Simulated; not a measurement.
# IrBaO3, PBE0: a self-consistent calculation at fixed positions

Program: an electronic-structure code (development build), plane waves with its own PAW datasets. The cell is strained, with displaced atoms. It was generated, and needn't be a real material.

## Input

Lengths are in Å, energies in eV and positions fractional. Keys for the starting density, mixing and convergence are left out.

```yaml
crystal:
  lattice:
    - [4.104273, 0.022922, -0.017312]
    - [0.022922, 4.159381, -0.006955]
    - [-0.017312, -0.006955, 4.075202]
  atoms:
    - { symbol: Ir, position: [0.002769, 0.046923, 0.013716], spin: 1.0 }
    - { symbol: Ba, position: [0.510522, 0.505781, 0.518163], spin: 0.0 }
    - { symbol: O, position: [0.496657, 0.000619, 0.003298], spin: 0.0 }
    - { symbol: O, position: [0.992041, 0.535746, 0.018589], spin: 0.0 }
    - { symbol: O, position: [0.99217, 0.995225, 0.497062], spin: 0.0 }
kpoints:
  mp_grid: { grid: [5, 4, 5], shift: [0, 0, 0] }
magnetization:
  spin_polarized: true
scf:
  occupations: { method: fermi_dirac }
hamiltonian:
  pseudopotentials: { kind: paw }
  xc: pbe0
basis:
  ecutwfc: 420
```

## Result

- Free energy: -19588.9914 eV per cell, -3917.7983 eV per atom (its zero depends on the PAW datasets)
- Energy extrapolated to zero smearing: -19588.9884 eV per cell
- Valence electrons: 45
- k-points at the start of the run: 51
- Spin: collinear
- Total spin moment of the cell: about 1.0 μB

Electrons near each atom are the smooth valence density's integral over a sphere (radii in Å: Ir 1.40, Ba 1.40, O 0.95). The spheres may overlap, only waves up to 11 Å⁻¹ are summed, and the values aren't ionic charges. The spin moments are the program's own, from other spheres that don't overlap.

| Atom | Electrons | Spin moment, μB |
|---|---|---|
| Ir 1 | 16.04 | 0.45 |
| Ba 2 | 7.37 | 0.00 |
| O 3 | 5.69 | 0.12 |
| O 4 | 5.69 | 0.11 |
| O 5 | 5.70 | 0.15 |

Long-wave Fourier components of the smooth valence density, as its integral over the cell times exp(-iG·r), in electrons:

| h k l | d, Å | Re | Im |
|---|---|---|---|
| 0 1 0 | 4.159 | 11.7 | -2.08 |
| 1 0 0 | 4.104 | 12.1 | 0.56 |
| 0 0 1 | 4.075 | 12.1 | -1.26 |
| 1 1 0 | 2.938 | 7.89 | -2.24 |
| 0 1 -1 | 2.916 | 8.07 | -1.23 |
| 0 1 1 | 2.906 | 7.73 | -2.85 |
| 1 -1 0 | 2.905 | 8.01 | 1.28 |
| 1 0 -1 | 2.904 | 8.15 | 1.22 |
| 1 0 1 | 2.880 | 7.99 | -2.14 |
| 1 1 -1 | 2.393 | -5.83 | -1.93 |
| 1 1 1 | 2.374 | -5.98 | -1.84 |
| 1 -1 -1 | 2.370 | -5.79 | 0.95 |
| 1 -1 1 | 2.361 | -5.61 | 0.98 |
| 0 2 0 | 2.080 | 15.3 | -4.67 |

This state isn't known to be the ground state.
